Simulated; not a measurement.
# NiBi2, r2SCAN: a self-consistent calculation at fixed positions

Program: an electronic-structure code (development build), plane waves with its own PAW datasets. The cell is a known structure type with other elements put in, then strained and with its atoms displaced. It was generated, and needn't be a real material.

## Input

Lengths are in Å, energies in eV and positions fractional. Keys for the starting density, mixing and convergence are left out.

```yaml
crystal:
  lattice:
    - [3.52593, 0.021717, 0.025575]
    - [-1.744157, 2.970592, -0.05418]
    - [-1.713732, 0.902665, 5.901008]
  atoms:
    - { symbol: Ni, position: [0.014484, 0.9734, 0.006185] }
    - { symbol: Bi, position: [0.277535, 0.763169, 0.760684] }
    - { symbol: Bi, position: [0.825977, 0.287516, 0.226202] }
kpoints:
  mp_grid: { grid: [6, 6, 3], shift: [0.0, 0.5, 0.0] }
magnetization:
  spin_polarized: false
scf:
  occupations: { method: methfessel_paxton, width: 0.0495 }
  lower_state_search: "off"
hamiltonian:
  pseudopotentials: { kind: paw }
  xc: r2scan
basis:
  ecutwfc: 500
```

## Result

- Free energy: -30665.5468 eV per cell, -10221.8489 eV per atom (its zero depends on the PAW datasets)
- Energy extrapolated to zero smearing: -30665.5468 eV per cell
- Valence electrons: 48
- k-points at the start of the run: 54
- Spin: not polarised

Electrons near each atom are the smooth valence density's integral over a sphere (radii in Å: Ni 1.38, Bi 1.40). The spheres may overlap, only waves up to 11 Å⁻¹ are summed, and the values aren't ionic charges.

| Atom | Electrons |
|---|---|
| Ni 1 | 18.61 |
| Bi 2 | 13.07 |
| Bi 3 | 13.18 |

Long-wave Fourier components of the smooth valence density, as its integral over the cell times exp(-iG·r), in electrons:

| h k l | d, Å | Re | Im |
|---|---|---|---|
| 0 0 1 | 5.925 | 19.3 | -0.54 |
| 1 0 0 | 3.007 | 16.0 | -2.00 |
| 0 0 2 | 2.963 | -1.57 | -2.32 |
| 1 -1 -1 | 2.962 | 10.6 | -2.39 |
| 0 1 0 | 2.953 | 12.3 | 2.47 |
| 1 0 -1 | 2.887 | -0.25 | 4.56 |
| 1 -1 0 | 2.881 | -1.87 | -0.94 |
| 0 1 1 | 2.803 | -1.43 | 3.43 |
| 1 0 1 | 2.514 | 24.5 | -5.15 |
| 0 1 -1 | 2.507 | 24.3 | 0.10 |
| 1 -1 -2 | 2.466 | 23.5 | -5.10 |
| 1 -1 1 | 2.331 | 10.9 | -3.43 |
| 1 0 -2 | 2.317 | 8.06 | 1.47 |
| 0 1 2 | 2.254 | 9.99 | 1.17 |

This state isn't known to be the ground state.
